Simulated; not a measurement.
# Al4P4Mg2Sb2Sr, PBE: a self-consistent calculation at fixed positions

Program: an electronic-structure code (development build), plane waves with its own PAW datasets. The cell is a stack of two films. It was generated, and needn't be a real material.

## Input

Lengths are in Å, energies in eV and positions fractional. Keys for the starting density, mixing and convergence are left out.

```yaml
crystal:
  lattice:
    - [4.408735, -0.005907, 0.0024]
    - [-2.209484, 3.828052, 0.003127]
    - [0.011198, 0.023313, 20.546012]
  atoms:
    - { symbol: Al, position: [0.032091, 0.628377, 0.043796] }
    - { symbol: Al, position: [0.365417, 0.278025, 0.177863] }
    - { symbol: Al, position: [0.660772, 0.935556, 0.300373] }
    - { symbol: Al, position: [0.022979, 0.609081, 0.421758] }
    - { symbol: P, position: [0.3141, 0.256758, 0.075853] }
    - { symbol: P, position: [0.676851, 0.9724, 0.205115] }
    - { symbol: P, position: [0.011185, 0.628999, 0.335107] }
    - { symbol: P, position: [0.323722, 0.278803, 0.46548] }
    - { symbol: Mg, position: [0.325933, 0.017371, 0.753049] }
    - { symbol: Mg, position: [0.683487, 0.702658, 0.627395] }
    - { symbol: Sb, position: [0.355176, 0.041168, 0.577998] }
    - { symbol: Sb, position: [0.712477, 0.716983, 0.810416] }
    - { symbol: Sr, position: [0.012258, 0.365129, 0.924312] }
kpoints:
  mp_grid: { grid: [5, 5, 1], shift: [0.5, 0.0, 0.5] }
magnetization:
  spin_polarized: false
scf:
  occupations: { method: fermi_dirac }
  lower_state_search: "off"
hamiltonian:
  pseudopotentials: { kind: paw }
  xc: pbe
basis:
  ecutwfc: 420
```

## Result

- Free energy: -25530.4843 eV per cell, -1963.8834 eV per atom (its zero depends on the PAW datasets)
- Energy extrapolated to zero smearing: -25530.4176 eV per cell
- Valence electrons: 92
- k-points at the start of the run: 13
- Spin: not polarised

Electrons near each atom are the smooth valence density's integral over a sphere (radii in Å: Al 1.40, P 1.39, Mg 1.40, Sb 1.40, Sr 1.40). The spheres may overlap, only waves up to 11 Å⁻¹ are summed, and the values aren't ionic charges.

| Atom | Electrons |
|---|---|
| Al 1 | 1.96 |
| Al 2 | 2.21 |
| Al 3 | 2.36 |
| Al 4 | 2.65 |
| P 5 | 4.62 |
| P 6 | 4.76 |
| P 7 | 4.88 |
| P 8 | 4.33 |
| Mg 9 | 8.88 |
| Mg 10 | 8.94 |
| Sb 11 | 13.21 |
| Sb 12 | 13.23 |
| Sr 13 | 8.06 |

Long-wave Fourier components of the smooth valence density, as its integral over the cell times exp(-iG·r), in electrons:

| h k l | d, Å | Re | Im |
|---|---|---|---|
| 0 0 1 | 20.546 | -6.55 | 22.4 |
| 0 0 2 | 10.273 | -6.22 | -3.72 |
| 0 0 3 | 6.849 | -6.98 | 6.79 |
| 0 0 4 | 5.136 | -5.41 | -17.5 |
| 0 0 5 | 4.109 | 20.0 | 6.00 |
| 0 1 0 | 3.825 | 8.99 | 7.86 |
| 1 -1 0 | 3.824 | 9.15 | -12.7 |
| 1 0 0 | 3.815 | -9.51 | -1.11 |
| 0 1 1 | 3.762 | -20.1 | 2.17 |
| 1 -1 -1 | 3.760 | -9.14 | 2.94 |
| 1 -1 1 | 3.760 | 9.04 | 22.7 |
| 0 1 -1 | 3.759 | 0.67 | -9.91 |
| 1 0 1 | 3.753 | 7.40 | -2.70 |
| 1 0 -1 | 3.750 | 13.6 | 14.3 |

This state isn't known to be the ground state.
